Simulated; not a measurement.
# F6Al5, a composed functional: a self-consistent calculation at fixed positions

Program: an electronic-structure code (development build), plane waves with its own PAW datasets. The system is an isolated atom, molecule or cluster in a periodic box.

## Input

Lengths are in Å, energies in eV and positions fractional. Keys for the starting density, mixing and convergence are left out.

```yaml
crystal:
  lattice:
    - [13.347056, 0.0, 0.0]
    - [0.0, 15.102415, 0.0]
    - [0.0, 0.0, 12.921468]
  atoms:
    - { symbol: F, position: [0.41265546, 0.494850126, 0.408501566] }
    - { symbol: Al, position: [0.316370835, 0.552271858, 0.673209013] }
    - { symbol: Al, position: [0.502136483, 0.496585346, 0.499115885] }
    - { symbol: F, position: [0.406340978, 0.512899081, 0.588014832] }
    - { symbol: F, position: [0.495916034, 0.387999861, 0.515109067] }
    - { symbol: F, position: [0.590914865, 0.480246428, 0.411576767] }
    - { symbol: F, position: [0.510461214, 0.607286908, 0.476721893] }
    - { symbol: F, position: [0.582366511, 0.499557087, 0.590322277] }
    - { symbol: Al, position: [0.538593316, 0.720401056, 0.447687472] }
    - { symbol: Al, position: [0.457776841, 0.279598944, 0.559035081] }
    - { symbol: Al, position: [0.683629165, 0.439976669, 0.326790987] }
kpoints:
  mp_grid: { grid: [1, 1, 1], shift: [0, 0, 0] }
magnetization:
  spin_polarized: true
scf:
  occupations: { method: fermi_dirac }
hamiltonian:
  pseudopotentials: { kind: paw }
  xc: { exchange: pbesol, correlation: pbesol, exx: { coeff: 0.349 } }
basis:
  ecutwfc: 420
```

## Result

- Free energy: -7473.6815 eV per cell, -679.4256 eV per atom (its zero depends on the PAW datasets)
- Valence electrons: 57
- k-points at the start of the run: 1
- Spin: collinear, with every site's spin moment under 0.01 μB

Electrons near each atom are the smooth valence density's integral over a sphere (radii in Å: F 0.96, Al 1.40). The spheres may overlap, only waves up to 11 Å⁻¹ are summed, and the values aren't ionic charges.

| Atom | Electrons |
|---|---|
| F 1 | 6.85 |
| Al 2 | 2.26 |
| Al 3 | 7.90 |
| F 4 | 6.88 |
| F 5 | 6.90 |
| F 6 | 6.91 |
| F 7 | 6.88 |
| F 8 | 6.88 |
| Al 9 | 2.08 |
| Al 10 | 2.03 |
| Al 11 | 2.16 |

Long-wave Fourier components of the smooth valence density, as its integral over the cell times exp(-iG·r), in electrons:

| h k l | d, Å | Re | Im |
|---|---|---|---|
| 0 1 0 | 15.102 | -47.5 | -0.91 |
| 1 0 0 | 13.347 | -47.6 | -0.07 |
| 0 0 1 | 12.921 | -47.4 | -0.33 |
| 1 1 0 | 10.001 | 39.9 | 0.86 |
| 1 -1 0 | 10.001 | 38.7 | -0.60 |
| 0 1 1 | 9.818 | 39.6 | 1.02 |
| 0 1 -1 | 9.818 | 39.0 | 0.43 |
| 1 0 1 | 9.284 | 45.6 | 0.28 |
| 1 0 -1 | 9.284 | 36.7 | -0.32 |
| 1 1 1 | 7.909 | -38.2 | -1.03 |
| 1 1 -1 | 7.909 | -28.9 | -0.27 |
| 1 -1 1 | 7.909 | -36.2 | 0.39 |
| 1 -1 -1 | 7.909 | -31.8 | 0.75 |
| 0 2 0 | 7.551 | 31.2 | 1.39 |

This state isn't known to be the ground state.
